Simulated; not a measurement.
# Tl4Zr2Se6, a composed functional: a self-consistent calculation at fixed positions

Program: an electronic-structure code (development build), plane waves with its own PAW datasets. The cell is a known structure type with other elements put in, at an estimated volume. It was generated, and needn't be a real material.

## Input

Lengths are in Å, energies in eV and positions fractional. Keys for the starting density, mixing and convergence are left out.

```yaml
crystal:
  lattice:
    - [8.196781, 0.0, 0.0]
    - [0.0, 3.898698, 0.0]
    - [-1.38441, 0.0, 10.549761]
  atoms:
    - { symbol: Tl, position: [0.06374, 0.25, 0.66029] }
    - { symbol: Tl, position: [0.93626, 0.75, 0.33971] }
    - { symbol: Tl, position: [0.75009, 0.25, 0.00227] }
    - { symbol: Tl, position: [0.24991, 0.75, 0.99773] }
    - { symbol: Zr, position: [0.41111, 0.25, 0.33548] }
    - { symbol: Zr, position: [0.58889, 0.75, 0.66452] }
    - { symbol: Se, position: [0.1362, 0.25, 0.1927] }
    - { symbol: Se, position: [0.8638, 0.75, 0.8073] }
    - { symbol: Se, position: [0.4565, 0.25, 0.7868] }
    - { symbol: Se, position: [0.5435, 0.75, 0.2132] }
    - { symbol: Se, position: [0.6888, 0.25, 0.51506] }
    - { symbol: Se, position: [0.3112, 0.75, 0.48494] }
kpoints:
  mp_grid: { grid: [3, 5, 2], shift: [0.0, 0.5, 0.0] }
magnetization:
  spin_polarized: false
scf:
  occupations: { method: fermi_dirac }
  lower_state_search: "off"
hamiltonian:
  pseudopotentials: { kind: paw }
  xc: { exchange: { b88: 0.18, rpbe: 0.82 }, correlation: lda }
basis:
  ecutwfc: 420
```

## Result

- Free energy: -87811.1632 eV per cell, -7317.5969 eV per atom (its zero depends on the PAW datasets)
- Energy extrapolated to zero smearing: -87811.1621 eV per cell
- Valence electrons: 172
- k-points at the start of the run: 12
- Spin: not polarised

Electrons near each atom are the smooth valence density's integral over a sphere (radii in Å: Tl 1.40, Zr 1.40, Se 1.40). The spheres may overlap, only waves up to 11 Å⁻¹ are summed, and the values aren't ionic charges.

| Atom | Electrons |
|---|---|
| Tl 1 | 11.20 |
| Tl 2 | 11.20 |
| Tl 3 | 11.21 |
| Tl 4 | 11.21 |
| Zr 5 | 10.01 |
| Zr 6 | 10.01 |
| Se 7 | 15.15 |
| Se 8 | 15.15 |
| Se 9 | 15.17 |
| Se 10 | 15.17 |
| Se 11 | 15.23 |
| Se 12 | 15.23 |

Long-wave Fourier components of the smooth valence density, as its integral over the cell times exp(-iG·r), in electrons:

| h k l | d, Å | Re | Im |
|---|---|---|---|
| 0 0 1 | 10.550 | -12.8 | 0.00 |
| 1 0 0 | 8.127 | -17.1 | 0.00 |
| 1 0 -1 | 6.886 | 26.4 | 0.00 |
| 1 0 1 | 6.068 | -7.93 | 0.00 |
| 0 0 2 | 5.275 | -15.7 | 0.00 |
| 1 0 -2 | 4.713 | 3.11 | 0.00 |
| 1 0 2 | 4.183 | -4.53 | 0.00 |
| 2 0 0 | 4.064 | 1.14 | 0.00 |
| 2 0 -1 | 3.969 | 6.91 | 0.00 |
| 0 1 1 | 3.657 | 4.77 | 0.00 |
| 0 1 -1 | 3.657 | -4.77 | 0.00 |
| 2 0 1 | 3.637 | -17.3 | 0.00 |
| 0 0 3 | 3.517 | -13.9 | 0.00 |
| 1 1 0 | 3.515 | 0.18 | 0.00 |

This state isn't known to be the ground state.
